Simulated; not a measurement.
# Tl4Mg4, PBE: a self-consistent calculation at fixed positions

Program: an electronic-structure code (development build), plane waves with its own PAW datasets. The cell is a crystal's, with a point defect. It was generated, and needn't be a real material.

## Input

Lengths are in Å, energies in eV and positions fractional. Keys for the starting density, mixing and convergence are left out.

```yaml
crystal:
  lattice:
    - [-3.928465, 3.879967, 3.608565]
    - [3.84357, -3.675057, 3.276531]
    - [3.850841, 3.597433, -3.373797]
  atoms:
    - { symbol: Tl, position: [0.230838, 0.241196, 0.995607] }
    - { symbol: Mg, position: [0.737437, 0.727792, 0.992981] }
    - { symbol: Tl, position: [0.735653, 0.244049, 0.50759] }
    - { symbol: Tl, position: [0.246224, 0.748971, 0.506303] }
    - { symbol: Mg, position: [0.677005, 0.172746, 0.865701] }
    - { symbol: Mg, position: [0.166575, 0.296149, 0.482191] }
    - { symbol: Mg, position: [0.326024, 0.836232, 0.139707] }
    - { symbol: Tl, position: [0.797029, 0.648062, 0.477657] }
kpoints:
  mp_grid: { grid: [4, 4, 4], shift: [0.0, 0.5, 0.5] }
magnetization:
  spin_polarized: false
scf:
  occupations: { method: fermi_dirac }
  lower_state_search: "off"
hamiltonian:
  pseudopotentials: { kind: paw }
  xc: pbe
basis:
  ecutwfc: 420
```

## Result

- Free energy: -53467.9993 eV per cell, -6683.4999 eV per atom (its zero depends on the PAW datasets)
- Energy extrapolated to zero smearing: -53467.9452 eV per cell
- Valence electrons: 92
- k-points at the start of the run: 32
- Spin: not polarised

Electrons near each atom are the smooth valence density's integral over a sphere (radii in Å: Tl 1.40, Mg 1.40). The spheres may overlap, only waves up to 11 Å⁻¹ are summed, and the values aren't ionic charges.

| Atom | Electrons |
|---|---|
| Tl 1 | 11.30 |
| Mg 2 | 8.77 |
| Tl 3 | 11.65 |
| Tl 4 | 11.55 |
| Mg 5 | 9.03 |
| Mg 6 | 8.91 |
| Mg 7 | 8.98 |
| Tl 8 | 11.52 |

Long-wave Fourier components of the smooth valence density, as its integral over the cell times exp(-iG·r), in electrons:

| h k l | d, Å | Re | Im |
|---|---|---|---|
| 1 -1 0 | 5.410 | -6.98 | -2.96 |
| 0 0 1 | 5.306 | -9.36 | -1.03 |
| 1 0 0 | 5.217 | -0.61 | 0.77 |
| 1 0 -1 | 5.188 | 0.24 | -2.99 |
| 0 1 0 | 5.065 | -0.40 | -1.97 |
| 0 1 -1 | 4.910 | 1.40 | -2.62 |
| 1 -1 -1 | 3.846 | 14.0 | 3.05 |
| 1 -1 1 | 3.733 | 12.0 | 0.29 |
| 1 1 -1 | 3.437 | -0.91 | -2.22 |
| 2 -1 -1 | 3.144 | -19.5 | 0.66 |
| 2 -1 0 | 3.118 | 21.6 | 1.00 |
| 1 0 1 | 3.052 | -18.5 | -0.82 |
| 0 1 1 | 3.050 | 19.3 | 1.26 |
| 1 0 -2 | 3.034 | 19.3 | -0.54 |

This state isn't known to be the ground state.
